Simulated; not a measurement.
# CoSc3C4, BLYP with spin-orbit coupling: a self-consistent calculation at fixed positions

Program: an electronic-structure code (development build), plane waves with its own PAW datasets. The cell is strained, with displaced atoms. It was generated, and needn't be a real material.

## Input

Lengths are in Å, energies in eV and positions fractional. Keys for the starting density, mixing and convergence are left out.

```yaml
crystal:
  lattice:
    - [-0.002225, 4.349578, 0.024684]
    - [3.3268, -0.001727, 0.038948]
    - [1.593497, 2.14008, -5.902438]
  atoms:
    - { symbol: Co, position: [0.986906, 0.490298, 0.019165], spin: 3, spin_axis: [0.24601, 0.33039, -0.91122] }
    - { symbol: Sc, position: [0.488102, 0.008738, 0.993426] }
    - { symbol: Sc, position: [0.822083, 0.821205, 0.359978] }
    - { symbol: Sc, position: [0.207097, 0.183943, 0.632255] }
    - { symbol: C, position: [0.471252, 0.644358, 0.742999] }
    - { symbol: C, position: [0.815967, 0.628087, 0.75959] }
    - { symbol: C, position: [0.556258, 0.365845, 0.249414] }
    - { symbol: C, position: [0.240035, 0.368995, 0.241116] }
kpoints:
  mp_grid: { grid: [5, 6, 3], shift: [0.5, 0.5, 0.5] }
magnetization:
  noncollinear: true
  spin_orbit: true
scf:
  occupations: { method: fermi_dirac }
hamiltonian:
  pseudopotentials: { kind: paw_fr }
  xc: blyp
basis:
  ecutwfc: 420
```

## Result

- Free energy: -12570.1213 eV per cell, -1571.2652 eV per atom (its zero depends on the PAW datasets)
- Energy extrapolated to zero smearing: -12570.0657 eV per cell
- Valence electrons: 66
- k-points at the start of the run: 90
- Spin: spinor wavefunctions, with every site's spin moment under 0.01 μB

Electrons near each atom are the smooth valence density's integral over a sphere (radii in Å: Co 1.39, Sc 1.40, C 1.06). The spheres may overlap, only waves up to 11 Å⁻¹ are summed, and the values aren't ionic charges.

| Atom | Electrons |
|---|---|
| Co 1 | 17.45 |
| Sc 2 | 10.17 |
| Sc 3 | 9.97 |
| Sc 4 | 9.98 |
| C 5 | 4.08 |
| C 6 | 4.04 |
| C 7 | 4.33 |
| C 8 | 4.28 |

Long-wave Fourier components of the smooth valence density, as its integral over the cell times exp(-iG·r), in electrons:

| h k l | d, Å | Re | Im |
|---|---|---|---|
| 0 0 1 | 5.933 | 12.9 | -1.75 |
| 1 0 0 | 4.099 | 7.61 | 0.31 |
| 1 0 1 | 4.069 | 10.1 | -1.08 |
| 0 1 0 | 3.222 | -7.40 | -1.23 |
| 0 1 1 | 3.183 | -8.46 | 0.77 |
| 0 0 2 | 2.966 | 7.32 | -2.82 |
| 1 0 -1 | 2.943 | -2.40 | 3.08 |
| 1 0 2 | 2.910 | -3.24 | -2.30 |
| 1 -1 0 | 2.644 | -2.15 | -2.36 |
| 1 1 1 | 2.640 | -2.01 | -2.08 |
| 0 1 -1 | 2.575 | -10.4 | -2.38 |
| 0 1 2 | 2.517 | -11.1 | 1.94 |
| 1 1 0 | 2.436 | -23.7 | -0.69 |
| 1 -1 1 | 2.425 | -22.7 | -0.01 |

This state isn't known to be the ground state.
